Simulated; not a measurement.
# YOs2C2, a composed functional with spin-orbit coupling: a self-consistent calculation at fixed positions

Program: an electronic-structure code (development build), plane waves with its own PAW datasets. The cell is a known structure type with other elements put in, at an estimated volume. It was generated, and needn't be a real material.

## Input

Lengths are in Å, energies in eV and positions fractional. Keys for the starting density, mixing and convergence are left out.

```yaml
crystal:
  lattice:
    - [0.0, 3.857053, 0.0]
    - [3.857053, 0.0, 0.0]
    - [1.928527, 1.928527, -4.519264]
  atoms:
    - { symbol: "Y", position: [0.0, 0.0, 0.0] }
    - { symbol: Os, position: [0.75, 0.25, 0.5] }
    - { symbol: Os, position: [0.25, 0.75, 0.5] }
    - { symbol: C, position: [0.375, 0.375, 0.25] }
    - { symbol: C, position: [0.625, 0.625, 0.75] }
kpoints:
  mp_grid: { grid: [3, 3, 2], shift: [0, 0, 0] }
magnetization:
  noncollinear: true
  spin_orbit: true
scf:
  occupations: { method: fermi_dirac, width: 0.0481 }
hamiltonian:
  pseudopotentials: { kind: paw_fr }
  xc: { exchange: pbe, correlation: pbe, exx: { coeff: 0.263 } }
basis:
  ecutwfc: 420
```

## Result

The hybrid ran on the mesh above. Its free energy and density were then corrected to a 5×5×4 mesh, by adding the change that a PBE run showed between the two meshes.

- Free energy: -27130.9122 eV per cell, -5426.1824 eV per atom (its zero depends on the PAW datasets)
- Valence electrons: 51
- k-points at the start of the run: 8
- Spin: spinor wavefunctions, with every site's spin moment under 0.01 μB

Electrons near each atom are the smooth valence density's integral over a sphere (radii in Å: Y 1.40, Os 1.40, C 1.06). The spheres may overlap, only waves up to 11 Å⁻¹ are summed, and the values aren't ionic charges.

| Atom | Electrons |
|---|---|
| Y 1 | 9.00 |
| Os 2 | 15.22 |
| Os 3 | 15.22 |
| C 4 | 3.60 |
| C 5 | 3.60 |

Long-wave Fourier components of the smooth valence density, as its integral over the cell times exp(-iG·r), in electrons:

| h k l | d, Å | Re | Im |
|---|---|---|---|
| 0 0 1 | 4.519 | -17.0 | 0.00 |
| 0 1 0 | 3.547 | 2.50 | 0.00 |
| 1 0 0 | 3.547 | 2.50 | 0.00 |
| 0 1 1 | 3.547 | 2.50 | 0.00 |
| 1 0 1 | 3.547 | 2.50 | 0.00 |
| 1 1 1 | 2.727 | -7.66 | 0.00 |
| 1 -1 0 | 2.727 | -7.66 | 0.00 |
| 0 1 2 | 2.374 | 6.03 | 0.00 |
| 0 1 -1 | 2.374 | 6.04 | 0.00 |
| 1 0 2 | 2.374 | 6.03 | 0.00 |
| 1 0 -1 | 2.374 | 6.04 | 0.00 |
| 1 1 0 | 2.335 | 17.0 | 0.00 |
| 1 1 2 | 2.335 | 16.9 | 0.00 |
| 1 -1 1 | 2.335 | 16.9 | 0.00 |

This state isn't known to be the ground state.
